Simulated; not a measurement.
# PbPd, r2SCAN: a self-consistent calculation at fixed positions

Program: an electronic-structure code (development build), plane waves with its own PAW datasets. The cell is a known structure type with other elements put in, at an estimated volume. It was generated, and needn't be a real material.

## Input

Lengths are in Å, energies in eV and positions fractional. Keys for the starting density, mixing and convergence are left out.

```yaml
crystal:
  lattice:
    - [0.0, 2.646858, 2.646858]
    - [2.646858, 0.0, 2.646858]
    - [2.646858, 2.646858, 0.0]
  atoms:
    - { symbol: Pb, position: [0.0, 0.0, 0.0] }
    - { symbol: Pd, position: [0.5, 0.5, 0.5] }
kpoints:
  mp_grid: { grid: [6, 6, 6], shift: [0.0, 0.0, 0.0] }
magnetization:
  spin_polarized: false
scf:
  occupations: { method: fermi_dirac }
  lower_state_search: "off"
hamiltonian:
  pseudopotentials: { kind: paw }
  xc: r2scan
basis:
  ecutwfc: 500
```

## Result

- Free energy: -18906.2750 eV per cell, -9453.1375 eV per atom (its zero depends on the PAW datasets)
- Energy extrapolated to zero smearing: -18906.2614 eV per cell
- Valence electrons: 32
- k-points at the start of the run: 16
- Spin: not polarised

Electrons near each atom are the smooth valence density's integral over a sphere (radii in Å: Pb 1.40, Pd 1.40). The spheres may overlap, only waves up to 11 Å⁻¹ are summed, and the values aren't ionic charges.

| Atom | Electrons |
|---|---|
| Pb 1 | 12.34 |
| Pd 2 | 17.65 |

Long-wave Fourier components of the smooth valence density, as the integral over the cell of the density times exp(-iG·r), in electrons:

| h k l | d, Å | Re | Im |
|---|---|---|---|
| 0 0 1 | 3.056 | -4.24 | 0.00 |
| 0 1 0 | 3.056 | -4.24 | 0.00 |
| 1 0 0 | 3.056 | -4.24 | 0.00 |
| 1 1 1 | 3.056 | -4.24 | 0.00 |
| 0 1 1 | 2.647 | 17.0 | 0.00 |
| 1 0 1 | 2.647 | 17.0 | 0.00 |
| 1 1 0 | 2.647 | 17.0 | 0.00 |
| 0 1 -1 | 1.872 | 10.4 | 0.00 |
| 1 0 -1 | 1.872 | 10.4 | 0.00 |
| 1 1 2 | 1.872 | 10.4 | 0.00 |
| 1 2 1 | 1.872 | 10.4 | 0.00 |
| 1 -1 0 | 1.872 | 10.4 | 0.00 |
| 2 1 1 | 1.872 | 10.4 | 0.00 |
| 0 1 2 | 1.596 | -2.21 | 0.00 |

This state isn't known to be the ground state.
